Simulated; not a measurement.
# Ca2S2I8, PBEsol: a self-consistent calculation at fixed positions

Program: an electronic-structure code (development build), plane waves with its own PAW datasets. The cell is a known structure type with other elements put in, then strained and with its atoms displaced. It was generated, and needn't be a real material.

## Input

Lengths are in Å, energies in eV and positions fractional. Keys for the starting density, mixing and convergence are left out.

```yaml
crystal:
  lattice:
    - [-9.946527, 0.060836, 0.011782]
    - [0.025132, -4.692732, 4.382582]
    - [-0.035635, 4.71817, 4.411088]
  atoms:
    - { symbol: Ca, position: [0.250236, 0.342492, 0.349472] }
    - { symbol: Ca, position: [0.747865, 0.654663, 0.648717] }
    - { symbol: S, position: [0.747284, 0.160262, 0.155206] }
    - { symbol: S, position: [0.247523, 0.841419, 0.841577] }
    - { symbol: I, position: [0.750756, 0.845359, 0.181756] }
    - { symbol: I, position: [0.751408, 0.184575, 0.842795] }
    - { symbol: I, position: [0.251354, 0.155931, 0.810565] }
    - { symbol: I, position: [0.249319, 0.820818, 0.159258] }
    - { symbol: I, position: [0.91915, 0.297554, 0.297086] }
    - { symbol: I, position: [0.581432, 0.302084, 0.295267] }
    - { symbol: I, position: [0.41744, 0.700474, 0.694683] }
    - { symbol: I, position: [0.088762, 0.706831, 0.701934] }
kpoints:
  mp_grid: { grid: [2, 3, 3], shift: [0.5, 0.5, 0.5] }
magnetization:
  spin_polarized: false
scf:
  occupations: { method: fermi_dirac }
  lower_state_search: "off"
hamiltonian:
  pseudopotentials: { kind: paw }
  xc: pbesol
basis:
  ecutwfc: 420
```

## Result

- Free energy: -64796.2040 eV per cell, -5399.6837 eV per atom (its zero depends on the PAW datasets)
- Energy extrapolated to zero smearing: -64796.0431 eV per cell
- Valence electrons: 168
- k-points at the start of the run: 9
- Spin: not polarised

Electrons near each atom are the smooth valence density's integral over a sphere (radii in Å: Ca 1.40, S 1.32, I 1.40). The spheres may overlap, only waves up to 11 Å⁻¹ are summed, and the values aren't ionic charges.

| Atom | Electrons |
|---|---|
| Ca 1 | 8.34 |
| Ca 2 | 8.33 |
| S 3 | 7.15 |
| S 4 | 7.23 |
| I 5 | 15.49 |
| I 6 | 15.49 |
| I 7 | 15.49 |
| I 8 | 15.46 |
| I 9 | 15.42 |
| I 10 | 15.46 |
| I 11 | 15.42 |
| I 12 | 15.56 |

Long-wave Fourier components of the smooth valence density, as its integral over the cell times exp(-iG·r), in electrons:

| h k l | d, Å | Re | Im |
|---|---|---|---|
| 1 0 0 | 9.946 | -0.30 | -0.80 |
| 0 0 1 | 6.444 | 5.42 | -0.18 |
| 0 1 0 | 6.406 | 7.25 | -0.21 |
| 1 0 1 | 5.434 | 24.9 | 1.25 |
| 1 -1 0 | 5.402 | -23.0 | -0.41 |
| 1 0 -1 | 5.383 | -23.5 | 1.67 |
| 1 1 0 | 5.369 | 24.9 | -0.79 |
| 2 0 0 | 4.973 | -50.9 | -0.53 |
| 0 1 -1 | 4.705 | 47.9 | -1.02 |
| 0 1 1 | 4.397 | 0.67 | -0.42 |
| 1 -1 1 | 4.274 | -1.05 | -0.86 |
| 1 1 -1 | 4.233 | 0.23 | 0.38 |
| 1 1 1 | 4.025 | 13.4 | 1.59 |
| 1 -1 -1 | 4.018 | -13.9 | -0.33 |

This state isn't known to be the ground state.
